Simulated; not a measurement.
# Tb2Ni2Mg3, PBE: a self-consistent calculation at fixed positions

Program: an electronic-structure code (development build), plane waves with its own PAW datasets. The cell is strained, with displaced atoms. It was generated, and needn't be a real material.

## Input

Lengths are in Å, energies in eV and positions fractional. Keys for the starting density, mixing and convergence are left out.

```yaml
crystal:
  lattice:
    - [4.070481, 0.014642, -0.051077]
    - [1.996227, -10.643889, 0.271482]
    - [0.046963, 0.102494, -3.533892]
  atoms:
    - { symbol: Tb, position: [0.164038, 0.654015, 0.004537], spin: 6.0 }
    - { symbol: Tb, position: [0.831339, 0.351698, 0.017152], spin: -6.0 }
    - { symbol: Ni, position: [0.281244, 0.428227, 0.500071], spin: 2.0 }
    - { symbol: Ni, position: [0.708033, 0.573132, 0.487262], spin: -2.0 }
    - { symbol: Mg, position: [0.409346, 0.162497, 0.507051] }
    - { symbol: Mg, position: [0.566631, 0.836072, 0.501343] }
    - { symbol: Mg, position: [0.003421, 0.998786, 0.979955] }
kpoints:
  mp_grid: { grid: [5, 2, 5], shift: [0.5, 0.0, 0.0] }
magnetization:
  spin_polarized: true
scf:
  occupations: { method: methfessel_paxton, width: 0.0868 }
hamiltonian:
  pseudopotentials: { kind: paw }
  xc: pbe
basis:
  ecutwfc: 420
```

## Result

- Free energy: -37339.9910 eV per cell, -5334.2844 eV per atom (its zero depends on the PAW datasets)
- Energy extrapolated to zero smearing: -37339.9927 eV per cell
- Valence electrons: 104
- k-points at the start of the run: 26
- Spin: collinear
- Total spin moment of the cell: about 0.0 μB

Electrons near each atom are the smooth valence density's integral over a sphere (radii in Å: Tb 1.40, Ni 1.38, Mg 1.40). The spheres may overlap, only waves up to 11 Å⁻¹ are summed, and the values aren't ionic charges. The spin moments are the program's own, from other spheres that don't overlap.

| Atom | Electrons | Spin moment, μB |
|---|---|---|
| Tb 1 | 16.78 | 5.86 |
| Tb 2 | 16.81 | -5.86 |
| Ni 3 | 17.65 | -0.04 |
| Ni 4 | 17.66 | 0.02 |
| Mg 5 | 8.88 | 0.01 |
| Mg 6 | 8.90 | -0.01 |
| Mg 7 | 8.82 | 0.00 |

Long-wave Fourier components of the smooth valence density, as its integral over the cell times exp(-iG·r), in electrons:

| h k l | d, Å | Re | Im |
|---|---|---|---|
| 0 1 0 | 10.638 | -33.0 | 0.63 |
| 0 2 0 | 5.319 | 10.6 | 0.26 |
| 1 0 0 | 4.002 | 0.94 | -1.27 |
| 1 1 0 | 3.992 | -1.16 | -1.46 |
| 0 3 0 | 3.546 | 11.3 | -1.29 |
| 1 -1 0 | 3.539 | -0.30 | -0.41 |
| 0 0 1 | 3.529 | -11.2 | -1.57 |
| 1 2 0 | 3.520 | 0.57 | 0.94 |
| 0 1 -1 | 3.408 | 11.0 | -2.96 |
| 0 1 1 | 3.294 | 10.9 | 3.39 |
| 0 2 -1 | 3.021 | -10.7 | -0.05 |
| 1 -2 0 | 2.950 | 9.03 | 0.23 |
| 1 3 0 | 2.932 | 10.9 | -0.10 |
| 0 2 1 | 2.867 | -9.88 | 0.97 |

This state isn't known to be the ground state. An open f shell has many self-consistent states, and a run often ends in a higher one.
